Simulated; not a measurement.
# Pd2Au4, a composed functional: a self-consistent calculation at fixed positions

Program: an electronic-structure code (development build), plane waves with its own PAW datasets. The cell is a known structure type with other elements put in, at an estimated volume. It was generated, and needn't be a real material.

## Input

Lengths are in Å, energies in eV and positions fractional. Keys for the starting density, mixing and convergence are left out.

```yaml
crystal:
  lattice:
    - [4.21954272, 0.0, 0.0]
    - [0.0, 3.55113222, 0.0]
    - [-1.53982894, 0.0, 7.53149045]
  atoms:
    - { symbol: Pd, position: [0.41978, 0.25, 0.2847] }
    - { symbol: Pd, position: [0.58022, 0.75, 0.7153] }
    - { symbol: Au, position: [0.82881, 0.25, 0.02234] }
    - { symbol: Au, position: [0.17119, 0.75, 0.97766] }
    - { symbol: Au, position: [0.0391, 0.25, 0.6047] }
    - { symbol: Au, position: [0.9609, 0.75, 0.3953] }
kpoints:
  mp_grid: { grid: [4, 5, 3], shift: [0.5, 0.0, 0.5] }
magnetization:
  spin_polarized: false
scf:
  occupations: { method: methfessel_paxton, width: 0.0483 }
  lower_state_search: "off"
hamiltonian:
  pseudopotentials: { kind: paw }
  xc: { exchange: { b88: 0.75, rpw86: 0.25 }, correlation: pbe }
basis:
  ecutwfc: 420
```

## Result

- Free energy: -66791.5785 eV per cell, -11131.9298 eV per atom (its zero depends on the PAW datasets)
- Energy extrapolated to zero smearing: -66791.5783 eV per cell
- Valence electrons: 112
- k-points at the start of the run: 18
- Spin: not polarised

Electrons near each atom are the smooth valence density's integral over a sphere (radii in Å: Pd 1.40, Au 1.40). The spheres may overlap, only waves up to 11 Å⁻¹ are summed, and the values aren't ionic charges.

| Atom | Electrons |
|---|---|
| Pd 1 | 17.08 |
| Pd 2 | 17.08 |
| Au 3 | 18.09 |
| Au 4 | 18.09 |
| Au 5 | 18.09 |
| Au 6 | 18.09 |

Long-wave Fourier components of the smooth valence density, as its integral over the cell times exp(-iG·r), in electrons:

| h k l | d, Å | Re | Im |
|---|---|---|---|
| 0 0 1 | 7.532 | -0.29 | 0.00 |
| 1 0 0 | 4.134 | 17.2 | 0.00 |
| 1 0 -1 | 3.975 | 2.21 | 0.00 |
| 0 0 2 | 3.766 | 8.98 | 0.00 |
| 1 0 1 | 3.352 | -7.78 | 0.00 |
| 0 1 1 | 3.212 | -12.2 | 0.00 |
| 0 1 -1 | 3.212 | 12.2 | 0.00 |
| 1 0 -2 | 3.111 | 30.9 | 0.00 |
| 1 1 0 | 2.694 | 3.17 | 0.00 |
| 1 -1 0 | 2.694 | -3.17 | 0.00 |
| 1 1 -1 | 2.648 | -4.53 | 0.00 |
| 1 -1 -1 | 2.648 | 4.53 | 0.00 |
| 0 1 2 | 2.584 | -16.5 | 0.00 |
| 0 1 -2 | 2.584 | 16.5 | 0.00 |

This state isn't known to be the ground state.
